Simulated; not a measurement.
# Gd2In2Au4, r2SCAN: a self-consistent calculation at fixed positions

Program: an electronic-structure code (development build), plane waves with its own PAW datasets. The cell is strained, with displaced atoms. It was generated, and needn't be a real material.

## Input

Lengths are in Å, energies in eV and positions fractional. Keys for the starting density, mixing and convergence are left out.

```yaml
crystal:
  lattice:
    - [-7.080167, 3.476064, 3.551372]
    - [3.523674, -0.002274, 3.520827]
    - [3.551997, 3.530489, -0.030597]
  atoms:
    - { symbol: Gd, position: [0.267423, 0.736792, 0.783139] }
    - { symbol: Gd, position: [0.765417, 0.195766, 0.255121] }
    - { symbol: In, position: [0.052676, 0.961188, 0.076327] }
    - { symbol: In, position: [0.476178, 0.436761, 0.540695] }
    - { symbol: Au, position: [0.164782, 0.307412, 0.447388] }
    - { symbol: Au, position: [0.579573, 0.871989, 0.93678] }
    - { symbol: Au, position: [0.409895, 0.22362, 0.118869] }
    - { symbol: Au, position: [0.862835, 0.50055, 0.727068] }
kpoints:
  mp_grid: { grid: [3, 4, 4], shift: [0.5, 0.5, 0.5] }
magnetization:
  spin_polarized: true
scf:
  occupations: { method: fermi_dirac, width: 0.0393 }
hamiltonian:
  pseudopotentials: { kind: paw }
  xc: r2scan
basis:
  ecutwfc: 500
```

## Result

- Free energy: -82573.3276 eV per cell, -10321.6660 eV per atom (its zero depends on the PAW datasets)
- Energy extrapolated to zero smearing: -82573.3201 eV per cell
- Valence electrons: 138
- k-points at the start of the run: 24
- Spin: collinear
- Total spin moment of the cell: about 14.4 μB

Electrons near each atom are the smooth valence density's integral over a sphere (radii in Å: Gd 1.40, In 1.40, Au 1.40). The spheres may overlap, only waves up to 11 Å⁻¹ are summed, and the values aren't ionic charges. The spin moments are the program's own, from other spheres that don't overlap.

| Atom | Electrons | Spin moment, μB |
|---|---|---|
| Gd 1 | 15.92 | 6.98 |
| Gd 2 | 15.77 | 7.00 |
| In 3 | 11.42 | 0.00 |
| In 4 | 11.67 | -0.01 |
| Au 5 | 18.03 | -0.01 |
| Au 6 | 18.06 | 0.00 |
| Au 7 | 18.06 | 0.00 |
| Au 8 | 17.92 | -0.01 |

Long-wave Fourier components of the smooth valence density, as its integral over the cell times exp(-iG·r), in electrons:

| h k l | d, Å | Re | Im |
|---|---|---|---|
| 1 0 0 | 8.133 | -10.6 | -8.42 |
| 0 0 1 | 4.268 | 9.96 | 3.32 |
| 1 -1 -1 | 4.261 | -12.4 | 11.9 |
| 0 1 0 | 4.260 | -3.54 | -18.4 |
| 1 0 -1 | 4.111 | -13.9 | 5.32 |
| 1 -1 0 | 4.067 | -5.77 | 1.39 |
| 2 0 0 | 4.067 | -3.93 | 4.81 |
| 0 1 1 | 4.064 | -6.80 | -1.66 |
| 2 -1 -1 | 3.539 | -7.92 | -15.8 |
| 1 1 0 | 3.536 | -4.34 | -0.26 |
| 1 0 1 | 3.517 | -10.5 | 7.25 |
| 2 0 -1 | 3.267 | 19.7 | 2.75 |
| 2 -1 0 | 3.227 | -4.15 | -23.7 |
| 1 1 1 | 3.223 | 16.1 | -2.88 |

This state isn't known to be the ground state.
